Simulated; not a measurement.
# F2Cu2Sr2Se2, PBE: a self-consistent calculation at fixed positions

Program: an electronic-structure code (development build), plane waves with its own PAW datasets. The cell is a known structure type with other elements put in, at an estimated volume. It was generated, and needn't be a real material.

## Input

Lengths are in Å, energies in eV and positions fractional. Keys for the starting density, mixing and convergence are left out.

```yaml
crystal:
  lattice:
    - [4.136514, 0.0, 0.0]
    - [0.0, 4.136514, 0.0]
    - [0.0, 0.0, 8.983495]
  atoms:
    - { symbol: F, position: [0.75, 0.25, 0.0] }
    - { symbol: F, position: [0.25, 0.75, 0.0] }
    - { symbol: Cu, position: [0.75, 0.25, 0.5] }
    - { symbol: Cu, position: [0.25, 0.75, 0.5] }
    - { symbol: Sr, position: [0.25, 0.25, 0.16395] }
    - { symbol: Sr, position: [0.75, 0.75, 0.83605] }
    - { symbol: Se, position: [0.25, 0.25, 0.67113] }
    - { symbol: Se, position: [0.75, 0.75, 0.32887] }
kpoints:
  mp_grid: { grid: [4, 4, 2], shift: [0.5, 0.5, 0.0] }
magnetization:
  spin_polarized: false
scf:
  occupations: { method: fermi_dirac }
  lower_state_search: "off"
hamiltonian:
  pseudopotentials: { kind: paw }
  xc: pbe
basis:
  ecutwfc: 420
```

## Result

- Free energy: -32904.3694 eV per cell, -4113.0462 eV per atom (its zero depends on the PAW datasets)
- Energy extrapolated to zero smearing: -32904.3694 eV per cell
- Valence electrons: 104
- k-points at the start of the run: 6
- Spin: not polarised

Electrons near each atom are the smooth valence density's integral over a sphere (radii in Å: F 0.96, Cu 1.40, Sr 1.40, Se 1.40). The spheres may overlap, only waves up to 11 Å⁻¹ are summed, and the values aren't ionic charges.

| Atom | Electrons |
|---|---|
| F 1 | 6.70 |
| F 2 | 6.70 |
| Cu 3 | 18.47 |
| Cu 4 | 18.47 |
| Sr 5 | 8.00 |
| Sr 6 | 8.00 |
| Se 7 | 15.20 |
| Se 8 | 15.20 |

Long-wave Fourier components of the smooth valence density, as its integral over the cell times exp(-iG·r), in electrons:

| h k l | d, Å | Re | Im |
|---|---|---|---|
| 0 0 1 | 8.983 | -28.4 | 0.00 |
| 0 0 2 | 4.492 | 25.2 | 0.00 |
| 0 1 1 | 3.757 | 11.8 | 0.00 |
| 0 1 -1 | 3.757 | -11.8 | 0.00 |
| 1 0 1 | 3.757 | 11.8 | 0.00 |
| 1 0 -1 | 3.757 | -11.8 | 0.00 |
| 0 1 2 | 3.043 | -26.7 | 0.00 |
| 0 1 -2 | 3.043 | 26.7 | 0.00 |
| 1 0 2 | 3.043 | -26.7 | 0.00 |
| 1 0 -2 | 3.043 | 26.7 | 0.00 |
| 0 0 3 | 2.994 | -5.59 | 0.00 |
| 1 1 0 | 2.925 | 9.33 | 0.00 |
| 1 -1 0 | 2.925 | -9.33 | 0.00 |
| 1 1 1 | 2.781 | -12.1 | 0.00 |

This state isn't known to be the ground state.
